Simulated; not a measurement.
# Ga2Cd2Ca2, HSE06: a self-consistent calculation at fixed positions

Program: an electronic-structure code (development build), plane waves with its own PAW datasets. The cell is a known structure type with other elements put in, at an estimated volume. It was generated, and needn't be a real material.

## Input

Lengths are in Å, energies in eV and positions fractional. Keys for the starting density, mixing and convergence are left out.

```yaml
crystal:
  lattice:
    - [4.50919, 0.0, 0.0]
    - [0.0, 4.50919, 0.0]
    - [0.0, 0.0, 7.70285]
  atoms:
    - { symbol: Ga, position: [0.25, 0.25, 0.7118] }
    - { symbol: Ga, position: [0.75, 0.75, 0.2882] }
    - { symbol: Cd, position: [0.75, 0.25, 0.5] }
    - { symbol: Cd, position: [0.25, 0.75, 0.5] }
    - { symbol: Ca, position: [0.25, 0.25, 0.1636] }
    - { symbol: Ca, position: [0.75, 0.75, 0.8364] }
kpoints:
  mp_grid: { grid: [3, 3, 1], shift: [0, 0, 0] }
magnetization:
  spin_polarized: false
scf:
  occupations: { method: fermi_dirac }
hamiltonian:
  pseudopotentials: { kind: paw }
  xc: hse06
basis:
  ecutwfc: 420
```

## Result

The hybrid ran on the mesh above. Its free energy and density were then corrected to a 4×4×3 mesh, by adding the change that a PBE run showed between the two meshes.

- Free energy: -27720.5499 eV per cell, -4620.0916 eV per atom (its zero depends on the PAW datasets)
- Valence electrons: 86
- k-points at the start of the run: 3
- Spin: not polarised

Electrons near each atom are the smooth valence density's integral over a sphere (radii in Å: Ga 1.40, Cd 1.40, Ca 1.40). The spheres may overlap, only waves up to 11 Å⁻¹ are summed, and the values aren't ionic charges.

| Atom | Electrons |
|---|---|
| Ga 1 | 11.93 |
| Ga 2 | 11.93 |
| Cd 3 | 18.82 |
| Cd 4 | 18.82 |
| Ca 5 | 8.30 |
| Ca 6 | 8.30 |

Long-wave Fourier components of the smooth valence density, as its integral over the cell times exp(-iG·r), in electrons:

| h k l | d, Å | Re | Im |
|---|---|---|---|
| 0 0 1 | 7.703 | -34.0 | 0.00 |
| 0 1 1 | 3.892 | 8.62 | 0.00 |
| 0 1 -1 | 3.892 | -8.62 | 0.00 |
| 1 0 1 | 3.892 | 8.62 | 0.00 |
| 1 0 -1 | 3.892 | -8.62 | 0.00 |
| 0 0 2 | 3.851 | 6.47 | 0.00 |
| 1 1 0 | 3.188 | -2.39 | 0.00 |
| 1 -1 0 | 3.188 | 2.39 | 0.00 |
| 1 1 1 | 2.946 | -28.0 | 0.00 |
| 1 1 -1 | 2.946 | -28.0 | 0.00 |
| 1 -1 1 | 2.946 | 28.0 | 0.00 |
| 1 -1 -1 | 2.946 | 28.0 | 0.00 |
| 0 1 2 | 2.929 | -17.8 | 0.00 |
| 0 1 -2 | 2.929 | 17.8 | 0.00 |

This state isn't known to be the ground state.
